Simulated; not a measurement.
# Sm2Cs2Cd2Se6Fe, PBE: a self-consistent calculation at fixed positions

Program: an electronic-structure code (development build), plane waves with its own PAW datasets. The cell is a crystal's, with a point defect. It was generated, and needn't be a real material.

## Input

Lengths are in Å, energies in eV and positions fractional. Keys for the starting density, mixing and convergence are left out.

```yaml
crystal:
  lattice:
    - [4.374427, 0.002415, 0.038927]
    - [2.182782, -8.310871, -0.061439]
    - [-0.101413, -0.114859, -11.210844]
  atoms:
    - { symbol: Sm, position: [0.041829, 0.999051, 0.001157] }
    - { symbol: Sm, position: [0.997277, 0.990875, 0.499497] }
    - { symbol: Cs, position: [0.745146, 0.525057, 0.750269] }
    - { symbol: Cs, position: [0.247486, 0.49042, 0.248609] }
    - { symbol: Cd, position: [0.460061, 0.080674, 0.751138] }
    - { symbol: Cd, position: [0.525656, 0.906911, 0.253875] }
    - { symbol: Se, position: [0.410995, 0.226003, 0.956113] }
    - { symbol: Se, position: [0.591963, 0.773144, 0.462505] }
    - { symbol: Se, position: [0.617214, 0.758724, 0.043139] }
    - { symbol: Se, position: [0.378174, 0.239708, 0.538236] }
    - { symbol: Se, position: [0.041382, 0.886044, 0.749612] }
    - { symbol: Se, position: [0.939425, 0.109609, 0.238817] }
    - { symbol: Fe, position: [0.549344, 0.871541, 0.615235] }
kpoints:
  mp_grid: { grid: [4, 2, 2], shift: [0.5, 0.0, 0.5] }
magnetization:
  spin_polarized: false
scf:
  occupations: { method: fermi_dirac }
  lower_state_search: "off"
hamiltonian:
  pseudopotentials: { kind: paw }
  xc: pbe
basis:
  ecutwfc: 420
```

## Result

- Free energy: -81636.4931 eV per cell, -6279.7302 eV per atom (its zero depends on the PAW datasets)
- Energy extrapolated to zero smearing: -81635.6672 eV per cell
- Valence electrons: 202
- k-points at the start of the run: 8
- Spin: not polarised

Electrons near each atom are the smooth valence density's integral over a sphere (radii in Å: Sm 1.40, Cs 1.40, Cd 1.40, Se 1.40, Fe 1.40). The spheres may overlap, only waves up to 11 Å⁻¹ are summed, and the values aren't ionic charges.

| Atom | Electrons |
|---|---|
| Sm 1 | 13.67 |
| Sm 2 | 13.81 |
| Cs 3 | 6.69 |
| Cs 4 | 6.67 |
| Cd 5 | 18.93 |
| Cd 6 | 18.77 |
| Se 7 | 15.03 |
| Se 8 | 15.78 |
| Se 9 | 15.01 |
| Se 10 | 14.96 |
| Se 11 | 15.11 |
| Se 12 | 15.04 |
| Fe 13 | 16.61 |

Long-wave Fourier components of the smooth valence density, as its integral over the cell times exp(-iG·r), in electrons:

| h k l | d, Å | Re | Im |
|---|---|---|---|
| 0 0 1 | 11.208 | -11.1 | 10.3 |
| 0 1 0 | 8.311 | 85.9 | 14.1 |
| 0 1 1 | 6.740 | -1.28 | -2.09 |
| 0 1 -1 | 6.613 | -13.5 | -16.6 |
| 0 0 2 | 5.604 | 1.61 | -15.6 |
| 0 1 2 | 4.690 | 1.97 | -8.88 |
| 0 1 -2 | 4.604 | -18.4 | 9.07 |
| 1 0 0 | 4.231 | -38.5 | 1.32 |
| 1 1 0 | 4.229 | -32.8 | -9.40 |
| 0 2 0 | 4.155 | -0.57 | 14.7 |
| 1 0 -1 | 3.988 | -0.45 | 5.77 |
| 1 1 -1 | 3.973 | 25.7 | 12.3 |
| 1 1 1 | 3.941 | -5.88 | -7.01 |
| 1 0 1 | 3.929 | 20.1 | -10.1 |

This state isn't known to be the ground state.
